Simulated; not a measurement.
# V2O2Cl2, HSE06: a self-consistent calculation at fixed positions

Program: an electronic-structure code (development build), plane waves with its own PAW datasets. The cell is a known structure type with other elements put in, then strained and with its atoms displaced. It was generated, and needn't be a real material.

## Input

Lengths are in Å, energies in eV and positions fractional. Keys for the starting density, mixing and convergence are left out.

```yaml
crystal:
  lattice:
    - [3.738648, 0.047056, 0.032749]
    - [0.042133, 3.329743, -0.065292]
    - [0.07309, -0.162748, 7.985284]
  atoms:
    - { symbol: V, position: [0.262324, 0.24426, 0.100417], spin: 2.0 }
    - { symbol: V, position: [0.743666, 0.757034, 0.89854], spin: -2.0 }
    - { symbol: O, position: [0.254515, 0.757166, 0.965811] }
    - { symbol: O, position: [0.76707, 0.216835, 0.027248] }
    - { symbol: Cl, position: [0.263623, 0.749027, 0.337745] }
    - { symbol: Cl, position: [0.747387, 0.24667, 0.677297] }
kpoints:
  mp_grid: { grid: [5, 5, 3], shift: [0, 0, 0] }
magnetization:
  spin_polarized: true
scf:
  occupations: { method: fermi_dirac }
hamiltonian:
  pseudopotentials: { kind: paw }
  xc: hse06
basis:
  ecutwfc: 420
```

## Result

- Free energy: -9124.4223 eV per cell, -1520.7370 eV per atom (its zero depends on the PAW datasets)
- Energy extrapolated to zero smearing: -9124.4223 eV per cell
- Valence electrons: 52
- k-points at the start of the run: 38
- Spin: collinear
- Total spin moment of the cell: about 0.0 μB

Electrons near each atom are the smooth valence density's integral over a sphere (radii in Å: V 1.40, O 0.95, Cl 1.28). The spheres may overlap, only waves up to 11 Å⁻¹ are summed, and the values aren't ionic charges. The spin moments are the program's own, from other spheres that don't overlap.

| Atom | Electrons | Spin moment, μB |
|---|---|---|
| V 1 | 12.65 | 1.47 |
| V 2 | 12.97 | -1.40 |
| O 3 | 5.90 | 0.01 |
| O 4 | 5.92 | -0.02 |
| Cl 5 | 6.22 | 0.00 |
| Cl 6 | 6.27 | 0.00 |

Long-wave Fourier components of the smooth valence density, as its integral over the cell times exp(-iG·r), in electrons:

| h k l | d, Å | Re | Im |
|---|---|---|---|
| 0 0 1 | 7.979 | 24.3 | 0.61 |
| 0 0 2 | 3.990 | 10.2 | 0.98 |
| 1 0 0 | 3.737 | -1.18 | 0.03 |
| 1 0 1 | 3.409 | -16.2 | 0.65 |
| 1 0 -1 | 3.360 | 15.5 | 0.03 |
| 0 1 0 | 3.327 | 1.97 | 0.11 |
| 0 1 -1 | 3.116 | 6.79 | -0.29 |
| 0 1 1 | 3.028 | -3.48 | -0.24 |
| 1 0 2 | 2.753 | -6.34 | -0.59 |
| 1 0 -2 | 2.703 | 6.74 | -0.33 |
| 0 0 3 | 2.660 | 7.86 | -0.42 |
| 0 1 -2 | 2.607 | 22.9 | 0.50 |
| 1 1 0 | 2.517 | -1.29 | 0.34 |
| 0 1 2 | 2.506 | -19.8 | 0.06 |

This state isn't known to be the ground state. A hybrid can settle in a wrong state on a partly filled d or f shell, so these values are doubtful.
